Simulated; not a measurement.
# Pb2Bi2ClBrO4, Hartree-Fock: a self-consistent calculation at fixed positions

Program: an electronic-structure code (development build), plane waves with its own PAW datasets. The cell is a crystal's, with a point defect. It was generated, and needn't be a real material.

## Input

Lengths are in Å, energies in eV and positions fractional. Keys for the starting density, mixing and convergence are left out.

```yaml
crystal:
  lattice:
    - [-5.666478, -0.020458, 0.142026]
    - [-0.020269, -5.669508, 0.02789]
    - [2.676435, -0.02085, 6.399209]
  atoms:
    - { symbol: Pb, position: [0.370331, 0.749149, 0.774385] }
    - { symbol: Pb, position: [0.627706, 0.204355, 0.217965] }
    - { symbol: Bi, position: [0.144989, 0.755256, 0.203277] }
    - { symbol: Bi, position: [0.95729, 0.283831, 0.819943] }
    - { symbol: Cl, position: [0.758623, 0.731189, 0.492461] }
    - { symbol: Br, position: [0.24312, 0.228546, 0.51488] }
    - { symbol: O, position: [0.744544, 0.999677, 0.982715] }
    - { symbol: O, position: [0.25002, 0.548421, 0.997416] }
    - { symbol: O, position: [0.254027, 0.011778, 0.039474] }
    - { symbol: O, position: [0.729201, 0.486431, 0.003781] }
kpoints:
  mp_grid: { grid: [2, 2, 2], shift: [0, 0, 0] }
magnetization:
  spin_polarized: false
scf:
  occupations: { method: fermi_dirac, width: 0.083 }
hamiltonian:
  pseudopotentials: { kind: paw }
  xc: hf
basis:
  ecutwfc: 420
```

## Result

The hybrid ran on the mesh above. Its free energy and density were then corrected to a 4×3×3 mesh, by adding the change that a PBE run showed between the two meshes.

- Free energy: -54108.6065 eV per cell, -5410.8607 eV per atom (its zero depends on the PAW datasets)
- Valence electrons: 96
- k-points at the start of the run: 8
- Spin: not polarised

Electrons near each atom are the smooth valence density's integral over a sphere (radii in Å: Pb 1.40, Bi 1.40, Cl 1.28, Br 1.40, O 0.95). The spheres may overlap, only waves up to 11 Å⁻¹ are summed, and the values aren't ionic charges.

| Atom | Electrons |
|---|---|
| Pb 1 | 11.75 |
| Pb 2 | 11.80 |
| Bi 3 | 12.55 |
| Bi 4 | 12.34 |
| Cl 5 | 6.27 |
| Br 6 | 6.21 |
| O 7 | 5.69 |
| O 8 | 5.84 |
| O 9 | 5.83 |
| O 10 | 5.67 |

Long-wave Fourier components of the smooth valence density, as its integral over the cell times exp(-iG·r), in electrons:

| h k l | d, Å | Re | Im |
|---|---|---|---|
| 0 0 1 | 6.464 | 23.9 | -1.16 |
| 0 1 0 | 5.669 | 1.32 | 1.85 |
| 1 0 0 | 5.282 | 2.52 | -5.52 |
| 1 0 -1 | 5.095 | -0.60 | -4.31 |
| 0 1 1 | 4.282 | 0.29 | -6.97 |
| 0 1 -1 | 4.242 | -0.77 | 4.15 |
| 1 1 0 | 3.885 | 12.8 | -3.34 |
| 1 -1 0 | 3.845 | -19.1 | 2.90 |
| 1 1 -1 | 3.794 | -10.9 | 4.01 |
| 1 -1 -1 | 3.785 | 9.55 | -1.46 |
| 1 0 1 | 3.513 | 4.12 | 1.54 |
| 1 0 -2 | 3.350 | 6.02 | 1.58 |
| 0 0 2 | 3.232 | -1.49 | -0.42 |
| 1 1 1 | 3.002 | 32.7 | -4.56 |

This state isn't known to be the ground state.
